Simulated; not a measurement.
# Au6PdRb2, r2SCAN: a self-consistent calculation at fixed positions

Program: an electronic-structure code (development build), plane waves with its own PAW datasets. The cell is a known structure type with other elements put in, at an estimated volume. It was generated, and needn't be a real material.

## Input

Lengths are in Å, energies in eV and positions fractional. Keys for the starting density, mixing and convergence are left out.

```yaml
crystal:
  lattice:
    - [0.0, 4.749458, 4.749458]
    - [4.749458, 0.0, 4.749458]
    - [4.749458, 4.749458, 0.0]
  atoms:
    - { symbol: Au, position: [0.762, 0.238, 0.238] }
    - { symbol: Au, position: [0.238, 0.762, 0.238] }
    - { symbol: Au, position: [0.238, 0.762, 0.762] }
    - { symbol: Au, position: [0.762, 0.238, 0.762] }
    - { symbol: Au, position: [0.238, 0.238, 0.762] }
    - { symbol: Au, position: [0.762, 0.762, 0.238] }
    - { symbol: Pd, position: [0.0, 0.0, 0.0] }
    - { symbol: Rb, position: [0.25, 0.25, 0.25] }
    - { symbol: Rb, position: [0.75, 0.75, 0.75] }
kpoints:
  mp_grid: { grid: [4, 4, 4], shift: [0.0, 0.0, 0.0] }
magnetization:
  spin_polarized: false
scf:
  occupations: { method: fermi_dirac }
  lower_state_search: "off"
hamiltonian:
  pseudopotentials: { kind: paw }
  xc: r2scan
basis:
  ecutwfc: 500
```

## Result

- Free energy: -92516.1798 eV per cell, -10279.5755 eV per atom (its zero depends on the PAW datasets)
- Energy extrapolated to zero smearing: -92516.1043 eV per cell
- Valence electrons: 150
- k-points at the start of the run: 8
- Spin: not polarised

Electrons near each atom are the smooth valence density's integral over a sphere (radii in Å: Au 1.40, Pd 1.40, Rb 1.40). The spheres may overlap, only waves up to 11 Å⁻¹ are summed, and the values aren't ionic charges.

| Atom | Electrons |
|---|---|
| Au 1 | 17.98 |
| Au 2 | 17.98 |
| Au 3 | 17.98 |
| Au 4 | 17.98 |
| Au 5 | 17.98 |
| Au 6 | 17.98 |
| Pd 7 | 18.90 |
| Rb 8 | 7.53 |
| Rb 9 | 7.53 |

Long-wave Fourier components of the smooth valence density, as its integral over the cell times exp(-iG·r), in electrons:

| h k l | d, Å | Re | Im |
|---|---|---|---|
| 0 1 0 | 5.484 | 23.0 | 0.00 |
| 1 0 0 | 5.484 | 23.0 | 0.00 |
| 1 1 1 | 5.484 | 23.0 | 0.00 |
| 0 0 1 | 5.484 | 23.0 | 0.00 |
| 0 1 1 | 4.750 | 33.6 | 0.00 |
| 1 0 1 | 4.750 | 33.6 | 0.00 |
| 1 1 0 | 4.750 | 33.6 | 0.00 |
| 1 2 1 | 3.358 | -3.17 | 0.00 |
| 1 -1 0 | 3.358 | -3.17 | 0.00 |
| 2 1 1 | 3.358 | -3.17 | 0.00 |
| 0 1 -1 | 3.358 | -3.17 | 0.00 |
| 1 0 -1 | 3.358 | -3.17 | 0.00 |
| 1 1 2 | 3.358 | -3.17 | 0.00 |
| 0 2 1 | 2.864 | 9.49 | 0.00 |

This state isn't known to be the ground state.
